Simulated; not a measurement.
# Rb2Cl2O4H4, r2SCAN: a self-consistent calculation at fixed positions

Program: an electronic-structure code (development build), plane waves with its own PAW datasets. The cell is a known structure type with other elements put in, at an estimated volume. It was generated, and needn't be a real material.

## Input

Lengths are in Å, energies in eV and positions fractional. Keys for the starting density, mixing and convergence are left out.

```yaml
crystal:
  lattice:
    - [6.707888, 0.0, 0.0]
    - [0.0, 3.865016, 0.0]
    - [-1.932152, 0.0, 6.826262]
  atoms:
    - { symbol: Rb, position: [0.28161, 0.25, 0.10881] }
    - { symbol: Rb, position: [0.71839, 0.75, 0.89119] }
    - { symbol: Cl, position: [0.2296, 0.75, 0.4254] }
    - { symbol: Cl, position: [0.7704, 0.25, 0.5746] }
    - { symbol: O, position: [0.1051, 0.75, 0.9081] }
    - { symbol: O, position: [0.8949, 0.25, 0.0919] }
    - { symbol: H, position: [0.1292, 0.75, 0.7668] }
    - { symbol: H, position: [0.8708, 0.25, 0.2332] }
    - { symbol: O, position: [0.5447, 0.75, 0.1597] }
    - { symbol: O, position: [0.4553, 0.25, 0.8403] }
    - { symbol: H, position: [0.6506, 0.75, 0.3008] }
    - { symbol: H, position: [0.3494, 0.25, 0.6992] }
kpoints:
  mp_grid: { grid: [3, 5, 3], shift: [0.5, 0.0, 0.0] }
magnetization:
  spin_polarized: false
scf:
  occupations: { method: fermi_dirac }
  lower_state_search: "off"
hamiltonian:
  pseudopotentials: { kind: paw }
  xc: r2scan
basis:
  ecutwfc: 500
```

## Result

- Free energy: -11055.1549 eV per cell, -921.2629 eV per atom (its zero depends on the PAW datasets)
- Energy extrapolated to zero smearing: -11054.9173 eV per cell
- Valence electrons: 60
- k-points at the start of the run: 15
- Spin: not polarised

Electrons near each atom are the smooth valence density's integral over a sphere (radii in Å: Rb 1.40, Cl 1.28, O 0.95, H 0.66). The spheres may overlap, only waves up to 11 Å⁻¹ are summed, and the values aren't ionic charges.

| Atom | Electrons |
|---|---|
| Rb 1 | 7.60 |
| Rb 2 | 7.60 |
| Cl 3 | 6.03 |
| Cl 4 | 6.03 |
| O 5 | 5.58 |
| O 6 | 5.58 |
| H 7 | 0.84 |
| H 8 | 0.84 |
| O 9 | 5.58 |
| O 10 | 5.58 |
| H 11 | 0.84 |
| H 12 | 0.84 |

Long-wave Fourier components of the smooth valence density, as its integral over the cell times exp(-iG·r), in electrons:

| h k l | d, Å | Re | Im |
|---|---|---|---|
| 0 0 1 | 6.826 | 16.1 | 0.00 |
| 1 0 0 | 6.454 | -3.16 | 0.00 |
| 1 0 -1 | 5.496 | 3.74 | 0.00 |
| 1 0 1 | 4.158 | -4.91 | 0.00 |
| 1 0 -2 | 3.428 | 2.33 | 0.00 |
| 0 0 2 | 3.413 | 4.66 | 0.00 |
| 0 1 1 | 3.363 | 0.32 | 0.00 |
| 0 1 -1 | 3.363 | -0.32 | 0.00 |
| 1 1 0 | 3.316 | 1.65 | 0.00 |
| 1 -1 0 | 3.316 | -1.65 | 0.00 |
| 2 0 -1 | 3.284 | 4.15 | 0.00 |
| 2 0 0 | 3.227 | -6.02 | 0.00 |
| 1 1 -1 | 3.162 | 1.42 | 0.00 |
| 1 -1 -1 | 3.162 | -1.42 | 0.00 |

This state isn't known to be the ground state.
